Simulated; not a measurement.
# Ru2, PBE: a self-consistent calculation at fixed positions

Program: an electronic-structure code (development build), plane waves with its own PAW datasets. The cell is a known structure type with other elements put in, at an estimated volume. It was generated, and needn't be a real material.

## Input

Lengths are in Å, energies in eV and positions fractional. Keys for the starting density, mixing and convergence are left out.

```yaml
crystal:
  lattice:
    - [1.347158, 2.333342, 0.0]
    - [-1.347158, 2.333342, 0.0]
    - [0.0, 0.0, 4.248195]
  atoms:
    - { symbol: Ru, position: [0.3333, 0.3334, 0.25], spin: 2, spin_axis: [-0.49678, -0.35121, 0.79364] }
    - { symbol: Ru, position: [0.6666, 0.6667, 0.75], spin: 2, spin_axis: [-0.97846, 0.19662, -0.06285] }
kpoints:
  mp_grid: { grid: [8, 8, 4], shift: [0.0, 0.0, 0.0] }
magnetization:
  noncollinear: true
  spin_orbit: false
scf:
  occupations: { method: fermi_dirac, width: 0.0715 }
hamiltonian:
  pseudopotentials: { kind: paw }
  xc: pbe
basis:
  ecutwfc: 420
```

## Result

- Free energy: -11757.3875 eV per cell, -5878.6937 eV per atom (its zero depends on the PAW datasets)
- Energy extrapolated to zero smearing: -11757.3788 eV per cell
- Valence electrons: 32
- k-points at the start of the run: 63
- Spin: spinor wavefunctions, with every site's spin moment under 0.01 μB

Electrons near each atom are the smooth valence density's integral over a sphere (radii in Å: Ru 1.40). The spheres may overlap, only waves up to 11 Å⁻¹ are summed, and the values aren't ionic charges.

| Atom | Electrons |
|---|---|
| Ru 1 | 15.49 |
| Ru 2 | 15.49 |

Long-wave Fourier components of the smooth valence density, as its integral over the cell times exp(-iG·r), in electrons:

| h k l | d, Å | Re | Im |
|---|---|---|---|
| 0 1 0 | 2.333 | -7.23 | 0.00 |
| 1 0 0 | 2.333 | -7.23 | 0.00 |
| 1 1 0 | 2.333 | -7.23 | 0.00 |
| 0 0 2 | 2.124 | -12.6 | 0.00 |
| 0 1 1 | 2.045 | -10.3 | 0.00 |
| 0 1 -1 | 2.045 | 10.3 | 0.00 |
| 1 0 1 | 2.045 | -10.3 | 0.00 |
| 1 0 -1 | 2.045 | 10.3 | 0.00 |
| 1 1 1 | 2.045 | 10.3 | 0.00 |
| 1 1 -1 | 2.045 | -10.3 | 0.00 |
| 0 1 2 | 1.571 | 3.49 | 0.00 |
| 0 1 -2 | 1.571 | 3.49 | 0.00 |
| 1 0 2 | 1.571 | 3.49 | 0.00 |
| 1 0 -2 | 1.571 | 3.49 | 0.00 |

This state isn't known to be the ground state.
